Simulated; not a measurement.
# Cr4, PBE +U: a self-consistent calculation at fixed positions

Program: an electronic-structure code (development build), plane waves with its own PAW datasets. The cell is strained, with displaced atoms. It was generated, and needn't be a real material.

## Input

Lengths are in Å, energies in eV and positions fractional. Keys for the starting density, mixing and convergence are left out.

```yaml
crystal:
  lattice:
    - [4.118548, 2.334046, -0.054908]
    - [-1.355387, 2.3038, -0.074193]
    - [0.015668, -0.130161, 4.495649]
  atoms:
    - { symbol: Cr, position: [0.144759, 0.509289, 0.197875], spin: 3.0 }
    - { symbol: Cr, position: [0.712793, 0.928725, 0.290824], spin: 3.0 }
    - { symbol: Cr, position: [0.323747, 0.947643, 0.721699], spin: 3.0 }
    - { symbol: Cr, position: [0.825466, 0.478584, 0.754599], spin: 3.0 }
kpoints:
  mp_grid: { grid: [4, 7, 4], shift: [0.5, 0.5, 0.5] }
magnetization:
  spin_polarized: true
  magnetic_field: -250.99
scf:
  occupations: { method: fermi_dirac }
hamiltonian:
  pseudopotentials: { kind: paw }
  xc: pbe
  hubbard:
    projectors: all-electron-ortho-atomic
    sites: [{ species: Cr, l: d, u_eff: 5.88 }]
basis:
  ecutwfc: 420
```

## Result

- Free energy: -13497.8348 eV per cell, -3374.4587 eV per atom (its zero depends on the PAW datasets)
- Energy extrapolated to zero smearing: -13497.8185 eV per cell
- Valence electrons: 56
- k-points at the start of the run: 56
- Spin: collinear
- Total spin moment of the cell: about -0.1 μB

Electrons near each atom are the smooth valence density's integral over a sphere (radii in Å: Cr 1.40). The spheres may overlap, only waves up to 11 Å⁻¹ are summed, and the values aren't ionic charges. The spin moments are the program's own, from other spheres that don't overlap.

| Atom | Electrons | Spin moment, μB |
|---|---|---|
| Cr 1 | 13.56 | 3.73 |
| Cr 2 | 13.56 | -3.71 |
| Cr 3 | 13.43 | -3.97 |
| Cr 4 | 13.58 | 3.80 |

Long-wave Fourier components of the smooth valence density, as its integral over the cell times exp(-iG·r), in electrons:

| h k l | d, Å | Re | Im |
|---|---|---|---|
| 1 0 0 | 4.732 | 4.62 | 2.10 |
| 0 0 1 | 4.490 | -0.93 | 0.80 |
| 1 0 -1 | 3.296 | 1.62 | 0.25 |
| 1 0 1 | 3.219 | 5.27 | -6.54 |
| 0 1 0 | 2.670 | -1.25 | 5.93 |
| 2 0 0 | 2.366 | -18.4 | 1.52 |
| 0 1 -1 | 2.352 | -8.14 | -1.32 |
| 1 -1 0 | 2.342 | -13.5 | 1.60 |
| 1 1 0 | 2.308 | -12.8 | -2.56 |
| 0 0 2 | 2.245 | -27.1 | -3.09 |
| 0 1 1 | 2.241 | -3.42 | -1.02 |
| 2 0 -1 | 2.114 | 22.6 | -1.68 |
| 1 -1 1 | 2.108 | 21.4 | -5.39 |
| 1 1 -1 | 2.104 | -24.5 | -3.30 |

This state isn't known to be the ground state.
